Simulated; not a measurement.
# Ba2InTbO6, a composed functional +U: a self-consistent calculation at fixed positions

Program: an electronic-structure code (development build), plane waves with its own PAW datasets. The cell is a known structure type with other elements put in, then strained and with its atoms displaced. It was generated, and needn't be a real material.

## Input

Lengths are in Å, energies in eV and positions fractional. Keys for the starting density, mixing and convergence are left out.

```yaml
crystal:
  lattice:
    - [0.013341, 4.354801, 4.282337]
    - [4.315374, 0.007597, 4.28808]
    - [4.355962, 4.401133, -0.032991]
  atoms:
    - { symbol: Ba, position: [0.267334, 0.25278, 0.260521] }
    - { symbol: Ba, position: [0.734261, 0.753019, 0.742088] }
    - { symbol: In, position: [0.976529, 0.035044, 0.978489] }
    - { symbol: Tb, position: [0.47236, 0.502555, 0.517387] }
    - { symbol: O, position: [0.73951, 0.261162, 0.225891] }
    - { symbol: O, position: [0.265764, 0.754836, 0.238423] }
    - { symbol: O, position: [0.25585, 0.747308, 0.760881] }
    - { symbol: O, position: [0.729911, 0.231576, 0.786267] }
    - { symbol: O, position: [0.236533, 0.236389, 0.782117] }
    - { symbol: O, position: [0.762864, 0.758917, 0.220603] }
kpoints:
  mp_grid: { grid: [4, 4, 4], shift: [0.0, 0.0, 0.0] }
magnetization:
  spin_polarized: false
scf:
  occupations: { method: gaussian, width: 0.0298 }
hamiltonian:
  pseudopotentials: { kind: paw }
  xc: { exchange: b88, correlation: pbe }
  hubbard:
    projectors: all-electron-ortho-atomic
    sites: [{ species: Tb, l: f, u_eff: 4.33 }]
basis:
  ecutwfc: 420
```

## Result

- Free energy: -30948.9115 eV per cell, -3094.8912 eV per atom (its zero depends on the PAW datasets)
- Energy extrapolated to zero smearing: -30948.9086 eV per cell
- Valence electrons: 88
- k-points at the start of the run: 36
- Spin: not polarised

Electrons near each atom are the smooth valence density's integral over a sphere (radii in Å: Ba 1.40, In 1.40, Tb 1.40, O 0.95). The spheres may overlap, only waves up to 11 Å⁻¹ are summed, and the values aren't ionic charges.

| Atom | Electrons |
|---|---|
| Ba 1 | 7.34 |
| Ba 2 | 7.33 |
| In 3 | 12.05 |
| Tb 4 | 17.09 |
| O 5 | 5.60 |
| O 6 | 5.55 |
| O 7 | 5.61 |
| O 8 | 5.67 |
| O 9 | 5.66 |
| O 10 | 5.54 |

Eigenvalues of the Hubbard occupation matrices (for one spin):

- Tb 4 4f: 0.03 0.03 0.06 0.96 0.98 1.00 1.00

Long-wave Fourier components of the smooth valence density, as its integral over the cell times exp(-iG·r), in electrons:

| h k l | d, Å | Re | Im |
|---|---|---|---|
| 0 0 1 | 5.051 | -0.78 | 2.97 |
| 1 1 1 | 5.000 | -2.55 | -0.12 |
| 0 1 0 | 4.989 | -4.19 | -1.94 |
| 1 0 0 | 4.980 | -7.20 | -1.16 |
| 1 0 1 | 4.374 | 22.9 | 4.97 |
| 0 1 1 | 4.329 | 23.1 | -2.78 |
| 1 1 0 | 4.301 | 23.1 | 2.12 |
| 1 1 2 | 3.096 | 17.2 | 0.77 |
| 0 1 -1 | 3.081 | 17.3 | -3.58 |
| 1 0 -1 | 3.061 | 16.8 | 4.37 |
| 1 -1 0 | 3.058 | 16.5 | 4.82 |
| 2 1 1 | 3.053 | 16.5 | 4.29 |
| 1 2 1 | 3.042 | 16.9 | -1.20 |
| 1 0 2 | 2.648 | 0.04 | 3.58 |

This state isn't known to be the ground state.
